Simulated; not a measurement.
# Ba2CaTeO6, a composed functional: a self-consistent calculation at fixed positions

Program: an electronic-structure code (development build), plane waves with its own PAW datasets. The cell is strained, with displaced atoms. It was generated, and needn't be a real material.

## Input

Lengths are in Å, energies in eV and positions fractional. Keys for the starting density, mixing and convergence are left out.

```yaml
crystal:
  lattice:
    - [0.006229, 4.285771, 4.463045]
    - [4.283657, 0.103592, 4.365681]
    - [4.328004, 4.232754, 0.059246]
  atoms:
    - { symbol: Ba, position: [0.270656, 0.242302, 0.222182] }
    - { symbol: Ba, position: [0.74882, 0.740599, 0.776553] }
    - { symbol: Ca, position: [0.015848, 0.008435, 0.009398] }
    - { symbol: Te, position: [0.47759, 0.524053, 0.497847] }
    - { symbol: O, position: [0.7194, 0.254525, 0.277588] }
    - { symbol: O, position: [0.255836, 0.738482, 0.274002] }
    - { symbol: O, position: [0.260415, 0.727044, 0.734941] }
    - { symbol: O, position: [0.731287, 0.270361, 0.73486] }
    - { symbol: O, position: [0.253839, 0.267017, 0.739749] }
    - { symbol: O, position: [0.733135, 0.748445, 0.253534] }
kpoints:
  mp_grid: { grid: [4, 4, 4], shift: [0.0, 0.5, 0.0] }
magnetization:
  spin_polarized: false
scf:
  occupations: { method: fermi_dirac, width: 0.0502 }
  lower_state_search: "off"
hamiltonian:
  pseudopotentials: { kind: paw }
  xc: { exchange: r2scan, correlation: pbesol }
basis:
  ecutwfc: 500
```

## Result

- Free energy: -24207.8325 eV per cell, -2420.7833 eV per atom (its zero depends on the PAW datasets)
- Energy extrapolated to zero smearing: -24207.8325 eV per cell
- Valence electrons: 82
- k-points at the start of the run: 32
- Spin: not polarised

Electrons near each atom are the smooth valence density's integral over a sphere (radii in Å: Ba 1.40, Ca 1.40, Te 1.40, O 0.95). The spheres may overlap, only waves up to 11 Å⁻¹ are summed, and the values aren't ionic charges.

| Atom | Electrons |
|---|---|
| Ba 1 | 7.33 |
| Ba 2 | 7.32 |
| Ca 3 | 8.76 |
| Te 4 | 14.70 |
| O 5 | 5.67 |
| O 6 | 5.82 |
| O 7 | 5.77 |
| O 8 | 5.67 |
| O 9 | 5.70 |
| O 10 | 5.66 |

Long-wave Fourier components of the smooth valence density, as its integral over the cell times exp(-iG·r), in electrons:

| h k l | d, Å | Re | Im |
|---|---|---|---|
| 1 1 1 | 5.027 | -9.16 | -1.70 |
| 1 0 0 | 5.015 | -8.52 | -2.50 |
| 0 0 1 | 4.934 | -5.88 | -0.49 |
| 0 1 0 | 4.866 | -7.28 | 1.32 |
| 1 1 0 | 4.382 | 18.2 | 0.39 |
| 0 1 1 | 4.302 | 18.5 | -4.12 |
| 1 0 1 | 4.205 | 18.3 | 2.04 |
| 2 1 1 | 3.091 | 12.7 | -0.31 |
| 1 0 -1 | 3.084 | 12.9 | 0.00 |
| 1 2 1 | 3.056 | 12.7 | -3.88 |
| 1 1 2 | 3.026 | 12.5 | -1.06 |
| 1 -1 0 | 2.989 | 12.2 | 1.71 |
| 0 1 -1 | 2.980 | 12.3 | 0.39 |
| 2 1 0 | 2.659 | -2.76 | -2.66 |

This state isn't known to be the ground state.
